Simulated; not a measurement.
# O8Ag4Al3, a composed functional: a self-consistent calculation at fixed positions

Program: an electronic-structure code (development build), plane waves with its own PAW datasets. The cell is a crystal's, with a point defect. It was generated, and needn't be a real material.

## Input

Lengths are in Å, energies in eV and positions fractional. Keys for the starting density, mixing and convergence are left out.

```yaml
crystal:
  lattice:
    - [5.527163, -0.122957, 0.079876]
    - [-0.158042, 7.257246, -0.012667]
    - [0.07906, -0.009754, 5.575257]
  atoms:
    - { symbol: O, position: [0.125114, 0.675184, 0.437274] }
    - { symbol: O, position: [0.875474, 0.314512, 0.934104] }
    - { symbol: O, position: [0.37163, 0.177431, 0.939844] }
    - { symbol: O, position: [0.638735, 0.818649, 0.431496] }
    - { symbol: O, position: [0.019263, 0.072385, 0.314322] }
    - { symbol: O, position: [0.965587, 0.937332, 0.823408] }
    - { symbol: O, position: [0.475677, 0.565321, 0.818031] }
    - { symbol: O, position: [0.54055, 0.425652, 0.315695] }
    - { symbol: Ag, position: [0.047088, 0.624014, 0.991382] }
    - { symbol: Ag, position: [0.945056, 0.375131, 0.492367] }
    - { symbol: Ag, position: [0.446309, 0.129304, 0.499459] }
    - { symbol: Ag, position: [0.553331, 0.866914, 0.989891] }
    - { symbol: Al, position: [0.058297, 0.136087, 0.002992] }
    - { symbol: Al, position: [0.938602, 0.876798, 0.509293] }
    - { symbol: Al, position: [0.560007, 0.378313, 0.995011] }
kpoints:
  mp_grid: { grid: [3, 3, 3], shift: [0.0, 0.5, 0.0] }
magnetization:
  spin_polarized: false
scf:
  occupations: { method: gaussian, width: 0.0192 }
  lower_state_search: "off"
hamiltonian:
  pseudopotentials: { kind: paw }
  xc: { exchange: r2scan, correlation: pbesol }
total_charge: 1
basis:
  ecutwfc: 500
```

## Result

- Free energy: -36639.7397 eV per cell, -2442.6493 eV per atom (its zero depends on the PAW datasets)
- Energy extrapolated to zero smearing: -36639.7381 eV per cell
- Valence electrons: 132
- k-points at the start of the run: 14
- Spin: not polarised

Electrons near each atom are the smooth valence density's integral over a sphere (radii in Å: O 0.95, Ag 1.40, Al 1.40). The spheres may overlap, only waves up to 11 Å⁻¹ are summed, and the values aren't ionic charges.

| Atom | Electrons |
|---|---|
| O 1 | 5.45 |
| O 2 | 5.79 |
| O 3 | 5.79 |
| O 4 | 5.49 |
| O 5 | 5.75 |
| O 6 | 5.76 |
| O 7 | 5.51 |
| O 8 | 5.47 |
| Ag 9 | 17.67 |
| Ag 10 | 17.66 |
| Ag 11 | 17.67 |
| Ag 12 | 17.65 |
| Al 13 | 4.14 |
| Al 14 | 3.78 |
| Al 15 | 3.90 |

Long-wave Fourier components of the smooth valence density, as its integral over the cell times exp(-iG·r), in electrons:

| h k l | d, Å | Re | Im |
|---|---|---|---|
| 0 1 0 | 7.252 | 0.40 | -2.05 |
| 0 0 1 | 5.574 | 2.09 | 0.89 |
| 1 0 0 | 5.521 | 2.19 | 2.69 |
| 1 -1 0 | 4.489 | -24.3 | -1.14 |
| 0 1 -1 | 4.425 | 1.86 | 27.0 |
| 0 1 1 | 4.414 | -3.03 | 28.0 |
| 1 1 0 | 4.303 | -26.1 | -0.14 |
| 1 0 1 | 3.980 | -0.16 | -1.22 |
| 1 0 -1 | 3.868 | -1.30 | 0.48 |
| 0 2 0 | 3.626 | -1.79 | 0.03 |
| 1 -1 1 | 3.539 | 0.10 | 8.92 |
| 1 -1 -1 | 3.455 | 2.10 | 9.17 |
| 1 1 1 | 3.441 | -0.83 | 5.51 |
| 1 1 -1 | 3.372 | 1.70 | 6.74 |

This state isn't known to be the ground state.
